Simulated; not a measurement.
# Pb2Bi2Cl2O4, revPBE: a self-consistent calculation at fixed positions

Program: an electronic-structure code (development build), plane waves with its own PAW datasets. The cell matches entry 9012425 of the Crystallography Open Database, at 1.049 times its volume per atom.

## Input

Lengths are in Å, energies in eV and positions fractional. Keys for the starting density, mixing and convergence are left out.

```yaml
crystal:
  lattice:
    - [-5.71755, 0.0, 0.0]
    - [0.0, -5.664713, 0.0]
    - [2.858775, 0.0, 6.312472]
  atoms:
    - { symbol: Pb, position: [0.385, 0.75, 0.77] }
    - { symbol: Pb, position: [0.615, 0.25, 0.23] }
    - { symbol: Bi, position: [0.09, 0.75, 0.18] }
    - { symbol: Bi, position: [0.91, 0.25, 0.82] }
    - { symbol: Cl, position: [0.75, 0.75, 0.5] }
    - { symbol: Cl, position: [0.25, 0.25, 0.5] }
    - { symbol: O, position: [0.75, 0.0, 0.0] }
    - { symbol: O, position: [0.25, 0.5, 0.0] }
    - { symbol: O, position: [0.25, 0.0, 0.0] }
    - { symbol: O, position: [0.75, 0.5, 0.0] }
kpoints:
  mp_grid: { grid: [4, 3, 3], shift: [0.0, 0.5, 0.0] }
magnetization:
  spin_polarized: false
scf:
  occupations: { method: fermi_dirac }
  lower_state_search: "off"
hamiltonian:
  pseudopotentials: { kind: paw }
  xc: revpbe
total_charge: 1
basis:
  ecutwfc: 420
```

## Result

- Free energy: -53098.6050 eV per cell, -5309.8605 eV per atom (its zero depends on the PAW datasets)
- Energy extrapolated to zero smearing: -53098.5200 eV per cell
- Valence electrons: 95
- k-points at the start of the run: 14
- Spin: not polarised

Electrons near each atom are the smooth valence density's integral over a sphere (radii in Å: Pb 1.40, Bi 1.40, Cl 1.28, O 0.95). The spheres may overlap, only waves up to 11 Å⁻¹ are summed, and the values aren't ionic charges.

| Atom | Electrons |
|---|---|
| Pb 1 | 11.72 |
| Pb 2 | 11.72 |
| Bi 3 | 12.56 |
| Bi 4 | 12.56 |
| Cl 5 | 6.13 |
| Cl 6 | 6.13 |
| O 7 | 5.56 |
| O 8 | 5.56 |
| O 9 | 5.56 |
| O 10 | 5.56 |

Long-wave Fourier components of the smooth valence density, as its integral over the cell times exp(-iG·r), in electrons:

| h k l | d, Å | Re | Im |
|---|---|---|---|
| 0 0 1 | 6.312 | 24.1 | 0.00 |
| 1 0 0 | 5.208 | 3.17 | 0.00 |
| 1 0 -1 | 5.208 | 3.17 | 0.00 |
| 0 1 1 | 4.216 | -0.67 | 0.00 |
| 0 1 -1 | 4.216 | 0.67 | 0.00 |
| 1 1 0 | 3.834 | 13.2 | 0.00 |
| 1 1 -1 | 3.834 | -13.2 | 0.00 |
| 1 -1 0 | 3.834 | -13.2 | 0.00 |
| 1 -1 -1 | 3.834 | 13.2 | 0.00 |
| 1 0 1 | 3.389 | 7.13 | 0.00 |
| 1 0 -2 | 3.389 | 7.13 | 0.00 |
| 0 0 2 | 3.156 | 0.40 | 0.00 |
| 1 1 1 | 2.908 | 33.6 | 0.00 |
| 1 1 -2 | 2.908 | -33.6 | 0.00 |

This state isn't known to be the ground state.
